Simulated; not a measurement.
# GdGa2Ru3, r2SCAN +U: a self-consistent calculation at fixed positions

Program: an electronic-structure code (development build), plane waves with its own PAW datasets. The cell is a known structure type with other elements put in, at an estimated volume. It was generated, and needn't be a real material.

## Input

Lengths are in Å, energies in eV and positions fractional. Keys for the starting density, mixing and convergence are left out.

```yaml
crystal:
  lattice:
    - [5.968686, 0.0, 0.0]
    - [-2.984343, 5.169037, 0.0]
    - [0.0, 0.0, 3.285874]
  atoms:
    - { symbol: Gd, position: [0.0, 0.0, 0.0] }
    - { symbol: Ga, position: [0.3333, 0.6667, 0.0] }
    - { symbol: Ga, position: [0.6666, 0.3333, 0.0] }
    - { symbol: Ru, position: [0.5, 0.0, 0.5] }
    - { symbol: Ru, position: [0.5, 0.5, 0.5] }
    - { symbol: Ru, position: [0.0, 0.5, 0.5] }
kpoints:
  mp_grid: { grid: [4, 4, 6], shift: [0.0, 0.0, 0.5] }
magnetization:
  spin_polarized: false
scf:
  occupations: { method: cold, width: 0.2165 }
hamiltonian:
  pseudopotentials: { kind: paw }
  xc: r2scan
  hubbard:
    projectors: all-electron-ortho-atomic
    sites:
      - { species: Gd, l: f, u_eff: 6.46 }
      - { species: Ru, l: d, u_eff: 3.26 }
basis:
  ecutwfc: 500
```

## Result

- Free energy: -34581.5357 eV per cell, -5763.5893 eV per atom (its zero depends on the PAW datasets)
- Energy extrapolated to zero smearing: -34581.5542 eV per cell
- Valence electrons: 92
- k-points at the start of the run: 48 (the crystal's symmetry wasn't imposed)
- Spin: not polarised

Electrons near each atom are the smooth valence density's integral over a sphere (radii in Å: Gd 1.40, Ga 1.40, Ru 1.40). The spheres may overlap, only waves up to 11 Å⁻¹ are summed, and the values aren't ionic charges.

| Atom | Electrons |
|---|---|
| Gd 1 | 15.85 |
| Ga 2 | 12.97 |
| Ga 3 | 12.97 |
| Ru 4 | 15.41 |
| Ru 5 | 15.41 |
| Ru 6 | 15.41 |

Eigenvalues of the Hubbard occupation matrices (for one spin):

- Gd 1 4f: 0.00 0.00 0.00 0.96 0.98 0.98 0.99
- Ru 4 4d: 0.60 0.66 0.84 0.85 0.89
- Ru 5 4d: 0.60 0.66 0.84 0.85 0.89
- Ru 6 4d: 0.60 0.66 0.84 0.85 0.89

Long-wave Fourier components of the smooth valence density, as its integral over the cell times exp(-iG·r), in electrons:

| h k l | d, Å | Re | Im |
|---|---|---|---|
| 0 1 0 | 5.169 | -10.1 | 0.00 |
| 1 0 0 | 5.169 | -10.1 | 0.00 |
| 1 -1 0 | 5.169 | -10.1 | 0.00 |
| 0 0 1 | 3.286 | -1.01 | 0.00 |
| 1 1 0 | 2.984 | 18.9 | 0.01 |
| 1 -2 0 | 2.984 | 18.9 | 0.01 |
| 2 -1 0 | 2.984 | 18.9 | 0.01 |
| 0 1 1 | 2.773 | 10.3 | 0.00 |
| 0 1 -1 | 2.773 | 10.3 | 0.00 |
| 1 0 1 | 2.773 | 10.3 | 0.00 |
| 1 0 -1 | 2.773 | 10.3 | 0.00 |
| 1 -1 1 | 2.773 | 10.3 | 0.00 |
| 1 -1 -1 | 2.773 | 10.3 | 0.00 |
| 0 2 0 | 2.584 | 25.9 | 0.00 |

This state isn't known to be the ground state.
